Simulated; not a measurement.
# YbN, r2SCAN +U: a self-consistent calculation at fixed positions

Program: an electronic-structure code (development build), plane waves with its own PAW datasets. The cell is a slab in vacuum. It was generated, and needn't be a real material.

## Input

Lengths are in Å, energies in eV and positions fractional. Keys for the starting density, mixing and convergence are left out.

```yaml
crystal:
  lattice:
    - [3.215152, 0.0, 0.0]
    - [0.010282, -3.238735, 0.0]
    - [0.0, 0.0, 17.04122005]
  atoms:
    - { symbol: Yb, position: [0.253288, 0.764961, 0.49879058] }
    - { symbol: "N", position: [0.74871, 0.261151, 0.50120942] }
kpoints:
  mp_grid: { grid: [6, 6, 1], shift: [0.5, 0.0, 0.0] }
magnetization:
  spin_polarized: true
scf:
  occupations: { method: gaussian, width: 0.0213 }
hamiltonian:
  pseudopotentials: { kind: paw }
  xc: r2scan
  hubbard:
    projectors: all-electron-ortho-atomic
    sites: [{ species: Yb, l: f, u_eff: 5.23 }]
efield:
  axis: 3
  dipole_correction: true
  amplitude: 0.196
basis:
  ecutwfc: 500
```

## Result

- Free energy: -14191.5186 eV per cell, -7095.7593 eV per atom (its zero depends on the PAW datasets)
- Energy extrapolated to zero smearing: -14191.5186 eV per cell
- Valence electrons: 29
- k-points at the start of the run: 18
- Spin: collinear
- Total spin moment of the cell: about 1.0 μB

Electrons near each atom are the smooth valence density's integral over a sphere (radii in Å: Yb 1.40, N 1.02). The spheres may overlap, only waves up to 11 Å⁻¹ are summed, and the values aren't ionic charges. The spin moments are the program's own, from other spheres that don't overlap.

| Atom | Electrons | Spin moment, μB |
|---|---|---|
| Yb 1 | 22.07 | 0.97 |
| N 2 | 4.88 | 0.01 |

Eigenvalues of the Hubbard occupation matrices (spin up; spin down):

- Yb 1 4f: 1.00 1.00 1.00 1.00 1.00 1.00 1.00; 0.05 1.00 1.00 1.00 1.00 1.00 1.00

Long-wave Fourier components of the smooth valence density, as its integral over the cell times exp(-iG·r), in electrons:

| h k l | d, Å | Re | Im |
|---|---|---|---|
| 0 0 1 | 17.041 | -28.6 | -0.15 |
| 0 0 2 | 8.521 | 27.5 | 0.28 |
| 0 0 3 | 5.680 | -25.8 | -0.39 |
| 0 0 4 | 4.260 | 23.8 | 0.47 |
| 0 0 5 | 3.408 | -21.6 | -0.54 |
| 0 1 0 | 3.239 | 1.31 | 12.9 |
| 1 0 0 | 3.215 | -0.38 | -12.9 |
| 0 1 1 | 3.182 | -1.15 | -12.8 |
| 0 1 -1 | 3.182 | -1.45 | -12.8 |
| 1 0 1 | 3.159 | 0.22 | 12.8 |
| 1 0 -1 | 3.159 | 0.53 | 12.8 |
| 0 1 2 | 3.027 | 0.98 | 12.7 |
| 0 1 -2 | 3.027 | 1.57 | 12.6 |
| 1 0 2 | 3.008 | -0.07 | -12.6 |

This state isn't known to be the ground state.
